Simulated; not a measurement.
# Ba2P2Cd2, a composed functional: a self-consistent calculation at fixed positions

Program: an electronic-structure code (development build), plane waves with its own PAW datasets. The cell is a known structure type with other elements put in, then strained and with its atoms displaced. It was generated, and needn't be a real material.

## Input

Lengths are in Å, energies in eV and positions fractional. Keys for the starting density, mixing and convergence are left out.

```yaml
crystal:
  lattice:
    - [2.173906, 3.983732, -0.135575]
    - [-2.193708, 3.995164, 0.008082]
    - [-0.282074, -0.144531, 8.994621]
  atoms:
    - { symbol: Ba, position: [0.007525, 0.009452, 0.009459] }
    - { symbol: Ba, position: [0.986568, 0.005645, 0.523308] }
    - { symbol: P, position: [0.313808, 0.358716, 0.237877] }
    - { symbol: P, position: [0.726716, 0.621574, 0.76065] }
    - { symbol: Cd, position: [0.287532, 0.318994, 0.762409] }
    - { symbol: Cd, position: [0.686392, 0.642823, 0.2345] }
kpoints:
  mp_grid: { grid: [5, 5, 2], shift: [0.5, 0.5, 0.0] }
magnetization:
  spin_polarized: false
scf:
  occupations: { method: cold, width: 0.1913 }
  lower_state_search: "off"
hamiltonian:
  pseudopotentials: { kind: paw }
  xc: { exchange: slater, correlation: pbe }
basis:
  ecutwfc: 420
```

## Result

- Free energy: -28982.0833 eV per cell, -4830.3472 eV per atom (its zero depends on the PAW datasets)
- Energy extrapolated to zero smearing: -28982.0788 eV per cell
- Valence electrons: 70
- k-points at the start of the run: 26
- Spin: not polarised

Electrons near each atom are the smooth valence density's integral over a sphere (radii in Å: Ba 1.40, P 1.39, Cd 1.40). The spheres may overlap, only waves up to 11 Å⁻¹ are summed, and the values aren't ionic charges.

| Atom | Electrons |
|---|---|
| Ba 1 | 7.42 |
| Ba 2 | 7.37 |
| P 3 | 4.39 |
| P 4 | 4.65 |
| Cd 5 | 19.08 |
| Cd 6 | 18.90 |

Long-wave Fourier components of the smooth valence density, as its integral over the cell times exp(-iG·r), in electrons:

| h k l | d, Å | Re | Im |
|---|---|---|---|
| 0 0 1 | 8.977 | 4.08 | 0.79 |
| 0 0 2 | 4.489 | -27.2 | -3.13 |
| 1 1 0 | 3.988 | -12.5 | -4.16 |
| 0 1 0 | 3.837 | -9.89 | -2.62 |
| 1 0 0 | 3.816 | -1.17 | -0.39 |
| 1 1 -1 | 3.689 | 16.5 | 3.24 |
| 1 0 -1 | 3.606 | -24.2 | -3.72 |
| 1 1 1 | 3.602 | -19.9 | -5.71 |
| 0 1 1 | 3.582 | 19.9 | 3.11 |
| 0 1 -1 | 3.477 | -22.8 | -3.15 |
| 1 0 1 | 3.424 | 22.1 | 2.85 |
| 1 1 -2 | 3.030 | 28.4 | 4.85 |
| 1 0 -2 | 3.016 | 11.8 | 1.51 |
| 0 0 3 | 2.992 | -7.37 | 0.58 |

This state isn't known to be the ground state.
